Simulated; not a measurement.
# Fe8Ce4, r2SCAN: a self-consistent calculation at fixed positions

Program: an electronic-structure code (development build), plane waves with its own PAW datasets. The cell matches entry 1540986 of the Crystallography Open Database, at 1.017 times its volume per atom.

## Input

Lengths are in Å, energies in eV and positions fractional. Keys for the starting density, mixing and convergence are left out.

```yaml
crystal:
  lattice:
    - [3.68046183, 3.68046183, 7.36092366]
    - [7.36092366, 3.68046183, 3.68046183]
    - [3.68046183, 7.36092366, 3.68046183]
  atoms:
    - { symbol: Fe, position: [0.3125, 0.3125, 0.3125] }
    - { symbol: Fe, position: [0.8125, 0.8125, 0.8125] }
    - { symbol: Fe, position: [0.0625, 0.5625, 0.0625] }
    - { symbol: Fe, position: [0.5625, 0.0625, 0.5625] }
    - { symbol: Fe, position: [0.0625, 0.5625, 0.5625] }
    - { symbol: Fe, position: [0.5625, 0.0625, 0.0625] }
    - { symbol: Fe, position: [0.0625, 0.0625, 0.5625] }
    - { symbol: Fe, position: [0.5625, 0.5625, 0.0625] }
    - { symbol: Ce, position: [0.0, 0.0, 0.0] }
    - { symbol: Ce, position: [0.5, 0.5, 0.5] }
    - { symbol: Ce, position: [0.125, 0.125, 0.125] }
    - { symbol: Ce, position: [0.625, 0.625, 0.625] }
kpoints:
  mp_grid: { grid: [4, 4, 4], shift: [0.5, 0.5, 0.5] }
magnetization:
  spin_polarized: true
scf:
  occupations: { method: fermi_dirac }
hamiltonian:
  pseudopotentials: { kind: paw }
  xc: r2scan
basis:
  ecutwfc: 500
```

## Result

- Free energy: -62245.4954 eV per cell, -5187.1246 eV per atom (its zero depends on the PAW datasets)
- Energy extrapolated to zero smearing: -62245.2407 eV per cell
- Valence electrons: 176
- k-points at the start of the run: 10
- Spin: collinear
- Total spin moment of the cell: about 12.2 μB

Electrons near each atom are the smooth valence density's integral over a sphere (radii in Å: Fe 1.40, Ce 1.40). The spheres may overlap, only waves up to 11 Å⁻¹ are summed, and the values aren't ionic charges. The spin moments are the program's own, from other spheres that don't overlap.

| Atom | Electrons | Spin moment, μB |
|---|---|---|
| Fe 1 | 15.69 | 2.57 |
| Fe 2 | 15.69 | 2.57 |
| Fe 3 | 15.70 | 2.56 |
| Fe 4 | 15.70 | 2.56 |
| Fe 5 | 15.70 | 2.56 |
| Fe 6 | 15.70 | 2.56 |
| Fe 7 | 15.70 | 2.56 |
| Fe 8 | 15.70 | 2.56 |
| Ce 9 | 9.58 | -1.24 |
| Ce 10 | 9.58 | -1.24 |
| Ce 11 | 9.58 | -1.24 |
| Ce 12 | 9.58 | -1.24 |

Long-wave Fourier components of the smooth valence density, as its integral over the cell times exp(-iG·r), in electrons:

| h k l | d, Å | Re | Im |
|---|---|---|---|
| 0 1 1 | 4.250 | -23.4 | 23.4 |
| 1 0 1 | 4.250 | -23.4 | 23.4 |
| 1 1 0 | 4.250 | -23.4 | 23.4 |
| 2 2 2 | 4.250 | -23.4 | -23.4 |
| 0 1 -1 | 2.603 | 13.6 | 0.00 |
| 2 3 3 | 2.603 | 13.7 | 0.00 |
| 1 -1 0 | 2.603 | 13.6 | 0.00 |
| 3 2 3 | 2.603 | 13.7 | 0.00 |
| 3 3 2 | 2.603 | 13.7 | 0.00 |
| 1 0 -1 | 2.603 | 13.6 | 0.00 |
| 0 0 2 | 2.219 | 30.4 | -30.4 |
| 0 2 0 | 2.219 | 30.4 | -30.4 |
| 1 3 2 | 2.219 | 30.4 | 30.4 |
| 2 1 3 | 2.219 | 30.4 | 30.4 |

This state isn't known to be the ground state. An open f shell has many self-consistent states, and a run often ends in a higher one.
